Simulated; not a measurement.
# Sr4Fe2O6F2, revPBE: a self-consistent calculation at fixed positions

Program: an electronic-structure code (development build), plane waves with its own PAW datasets. The cell is a crystal's, with a point defect. It was generated, and needn't be a real material.

## Input

Lengths are in Å, energies in eV and positions fractional. Keys for the starting density, mixing and convergence are left out.

```yaml
crystal:
  lattice:
    - [3.905844, 0.027324, 0.006385]
    - [0.027324, 3.895635, 0.008222]
    - [0.021756, 0.028017, 13.547719]
  atoms:
    - { symbol: Sr, position: [0.234922, 0.276936, 0.125193] }
    - { symbol: Sr, position: [0.761279, 0.784233, 0.889564] }
    - { symbol: Sr, position: [0.291871, 0.274046, 0.393254] }
    - { symbol: Sr, position: [0.786661, 0.696454, 0.591571] }
    - { symbol: Fe, position: [0.788021, 0.73419, 0.26366] }
    - { symbol: Fe, position: [0.269132, 0.215733, 0.742243] }
    - { symbol: O, position: [0.751039, 0.788326, 0.075607] }
    - { symbol: F, position: [0.249317, 0.221236, 0.923626] }
    - { symbol: F, position: [0.232687, 0.718151, 0.230752] }
    - { symbol: O, position: [0.701934, 0.252101, 0.233067] }
    - { symbol: O, position: [0.797023, 0.265686, 0.767121] }
    - { symbol: O, position: [0.200896, 0.720552, 0.748256] }
    - { symbol: O, position: [0.753932, 0.743828, 0.426032] }
    - { symbol: O, position: [0.271205, 0.240121, 0.583427] }
kpoints:
  mp_grid: { grid: [5, 5, 2], shift: [0.0, 0.0, 0.5] }
magnetization:
  spin_polarized: false
scf:
  occupations: { method: fermi_dirac }
  lower_state_search: "off"
hamiltonian:
  pseudopotentials: { kind: paw }
  xc: revpbe
basis:
  ecutwfc: 420
```

## Result

- Free energy: -28204.3417 eV per cell, -2014.5958 eV per atom (its zero depends on the PAW datasets)
- Energy extrapolated to zero smearing: -28204.1738 eV per cell
- Valence electrons: 122
- k-points at the start of the run: 25
- Spin: not polarised

Electrons near each atom are the smooth valence density's integral over a sphere (radii in Å: Sr 1.40, Fe 1.40, O 0.95, F 0.96). The spheres may overlap, only waves up to 11 Å⁻¹ are summed, and the values aren't ionic charges.

| Atom | Electrons |
|---|---|
| Sr 1 | 8.15 |
| Sr 2 | 8.06 |
| Sr 3 | 8.04 |
| Sr 4 | 8.11 |
| Fe 5 | 16.08 |
| Fe 6 | 15.98 |
| O 7 | 5.51 |
| F 8 | 6.69 |
| F 9 | 6.81 |
| O 10 | 5.65 |
| O 11 | 5.63 |
| O 12 | 5.62 |
| O 13 | 5.60 |
| O 14 | 5.56 |

Long-wave Fourier components of the smooth valence density, as its integral over the cell times exp(-iG·r), in electrons:

| h k l | d, Å | Re | Im |
|---|---|---|---|
| 0 0 1 | 13.548 | -0.45 | -1.47 |
| 0 0 2 | 6.774 | -32.3 | -0.03 |
| 0 0 3 | 4.516 | -3.57 | 2.82 |
| 1 0 0 | 3.905 | 4.02 | -1.89 |
| 0 1 0 | 3.895 | -1.43 | -0.24 |
| 1 0 1 | 3.756 | 20.3 | -0.55 |
| 1 0 -1 | 3.749 | -17.9 | -1.58 |
| 0 1 1 | 3.748 | 25.4 | 3.22 |
| 0 1 -1 | 3.740 | -16.7 | -6.69 |
| 1 0 2 | 3.388 | -8.29 | 2.44 |
| 0 0 4 | 3.387 | 15.7 | 2.60 |
| 0 1 2 | 3.383 | -0.16 | 2.94 |
| 1 0 -2 | 3.379 | 1.48 | 4.16 |
| 0 1 -2 | 3.371 | 3.80 | -1.23 |

This state isn't known to be the ground state.
